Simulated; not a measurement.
# Sn2Rb4Pt7, PBE: a self-consistent calculation at fixed positions

Program: an electronic-structure code (development build), plane waves with its own PAW datasets. The cell is disordered. It was generated, and needn't be a real material.

## Input

Lengths are in Å, energies in eV and positions fractional. Keys for the starting density, mixing and convergence are left out.

```yaml
crystal:
  lattice:
    - [6.869886, -0.242032, 0.785629]
    - [-0.461094, 8.237064, 0.060058]
    - [0.37624, -0.088062, 6.98563]
  atoms:
    - { symbol: Sn, position: [0.396373, 0.255555, 0.808208] }
    - { symbol: Sn, position: [0.455196, 0.027138, 0.521027] }
    - { symbol: Rb, position: [0.165137, 0.091486, 0.21265] }
    - { symbol: Rb, position: [0.109188, 0.799714, 0.800119] }
    - { symbol: Pt, position: [0.916108, 0.257316, 0.629778] }
    - { symbol: Pt, position: [0.242964, 0.481834, 0.145116] }
    - { symbol: Pt, position: [0.950771, 0.600991, 0.432928] }
    - { symbol: Pt, position: [0.861343, 0.482779, 0.083907] }
    - { symbol: Pt, position: [0.404708, 0.767721, 0.276802] }
    - { symbol: Pt, position: [0.638316, 0.338939, 0.413347] }
    - { symbol: Pt, position: [0.812425, 0.903529, 0.501915] }
    - { symbol: Rb, position: [0.693317, 0.045842, 0.009787] }
    - { symbol: Rb, position: [0.589833, 0.627168, 0.800573] }
kpoints:
  mp_grid: { grid: [3, 3, 3], shift: [0.0, 0.0, 0.0] }
magnetization:
  spin_polarized: false
scf:
  occupations: { method: fermi_dirac }
  lower_state_search: "off"
hamiltonian:
  pseudopotentials: { kind: paw }
  xc: pbe
basis:
  ecutwfc: 420
```

## Result

- Free energy: -112772.7134 eV per cell, -8674.8241 eV per atom (its zero depends on the PAW datasets)
- Energy extrapolated to zero smearing: -112772.5286 eV per cell
- Valence electrons: 190
- k-points at the start of the run: 14
- Spin: not polarised

Electrons near each atom are the smooth valence density's integral over a sphere (radii in Å: Sn 1.40, Rb 1.40, Pt 1.40). The spheres may overlap, only waves up to 11 Å⁻¹ are summed, and the values aren't ionic charges.

| Atom | Electrons |
|---|---|
| Sn 1 | 12.14 |
| Sn 2 | 12.28 |
| Rb 3 | 7.52 |
| Rb 4 | 7.48 |
| Pt 5 | 16.60 |
| Pt 6 | 16.71 |
| Pt 7 | 16.68 |
| Pt 8 | 16.71 |
| Pt 9 | 16.74 |
| Pt 10 | 16.71 |
| Pt 11 | 16.78 |
| Rb 12 | 7.49 |
| Rb 13 | 7.52 |

Long-wave Fourier components of the smooth valence density, as its integral over the cell times exp(-iG·r), in electrons:

| h k l | d, Å | Re | Im |
|---|---|---|---|
| 0 1 0 | 8.217 | -17.7 | -6.89 |
| 0 0 1 | 6.898 | -29.1 | -20.6 |
| 1 0 0 | 6.794 | 1.97 | 16.6 |
| 1 -1 0 | 5.482 | -26.1 | -5.66 |
| 1 0 1 | 5.304 | -13.1 | -23.6 |
| 0 1 1 | 5.301 | -3.67 | 17.5 |
| 0 1 -1 | 5.265 | -38.5 | -21.3 |
| 1 1 0 | 5.020 | -10.8 | 2.36 |
| 1 -1 1 | 4.593 | 14.9 | 26.6 |
| 1 0 -1 | 4.480 | 6.93 | -26.7 |
| 1 1 1 | 4.330 | -7.06 | -1.38 |
| 0 2 0 | 4.108 | 4.22 | 8.98 |
| 1 -1 -1 | 4.043 | 1.97 | -7.79 |
| 1 1 -1 | 3.833 | 4.76 | -3.63 |

This state isn't known to be the ground state.
